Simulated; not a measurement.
# Pd2CeV3, PBE with spin-orbit coupling: a self-consistent calculation at fixed positions

Program: an electronic-structure code (development build), plane waves with its own PAW datasets. The cell is a known structure type with other elements put in, then strained and with its atoms displaced. It was generated, and needn't be a real material.

## Input

Lengths are in Å, energies in eV and positions fractional. Keys for the starting density, mixing and convergence are left out.

```yaml
crystal:
  lattice:
    - [5.320625, 0.012582, -0.008074]
    - [-2.649416, 4.602682, 0.006157]
    - [-0.006195, 0.001879, 4.084357]
  atoms:
    - { symbol: Pd, position: [0.352929, 0.686125, 0.007584] }
    - { symbol: Pd, position: [0.692826, 0.389359, 0.048879] }
    - { symbol: Ce, position: [0.977258, 0.989609, 0.965428] }
    - { symbol: V, position: [0.524634, 0.006776, 0.493551] }
    - { symbol: V, position: [0.518795, 0.53397, 0.486854] }
    - { symbol: V, position: [0.984662, 0.492922, 0.498566] }
kpoints:
  mp_grid: { grid: [4, 4, 5], shift: [0.5, 0.5, 0.0] }
magnetization:
  noncollinear: true
  spin_orbit: true
scf:
  occupations: { method: fermi_dirac }
hamiltonian:
  pseudopotentials: { kind: paw_fr }
  xc: pbe
basis:
  ecutwfc: 420
```

## Result

- Free energy: -29267.6456 eV per cell, -4877.9409 eV per atom (its zero depends on the PAW datasets)
- Energy extrapolated to zero smearing: -29267.4215 eV per cell
- Valence electrons: 87
- k-points at the start of the run: 40
- Spin: spinor wavefunctions, with every site's spin moment under 0.01 μB

Electrons near each atom are the smooth valence density's integral over a sphere (radii in Å: Pd 1.40, Ce 1.40, V 1.40). The spheres may overlap, only waves up to 11 Å⁻¹ are summed, and the values aren't ionic charges.

| Atom | Electrons |
|---|---|
| Pd 1 | 17.68 |
| Pd 2 | 17.77 |
| Ce 3 | 9.41 |
| V 4 | 12.43 |
| V 5 | 12.60 |
| V 6 | 12.52 |

Long-wave Fourier components of the smooth valence density, as its integral over the cell times exp(-iG·r), in electrons:

| h k l | d, Å | Re | Im |
|---|---|---|---|
| 1 0 0 | 4.617 | -16.9 | 7.11 |
| 0 1 0 | 4.609 | -19.7 | 6.01 |
| 1 -1 0 | 4.599 | -15.0 | 1.15 |
| 0 0 1 | 4.084 | 4.11 | -4.75 |
| 1 0 -1 | 3.063 | -1.09 | -4.97 |
| 1 -1 -1 | 3.058 | 6.32 | -3.58 |
| 0 1 1 | 3.058 | -2.11 | 7.32 |
| 1 0 1 | 3.056 | 4.66 | 2.16 |
| 0 1 -1 | 3.055 | 1.29 | -1.50 |
| 1 -1 1 | 3.049 | 0.55 | 0.81 |
| 1 1 0 | 2.666 | 15.0 | -9.06 |
| 2 -1 0 | 2.660 | 16.6 | -3.25 |
| 1 -2 0 | 2.655 | 15.7 | 4.96 |
| 2 0 0 | 2.309 | 12.4 | 1.15 |

A later search on this cell and these settings reached a state 3.3 meV per atom lower, so the state above isn't the ground state. An open f shell has many self-consistent states, and a run often ends in a higher one.
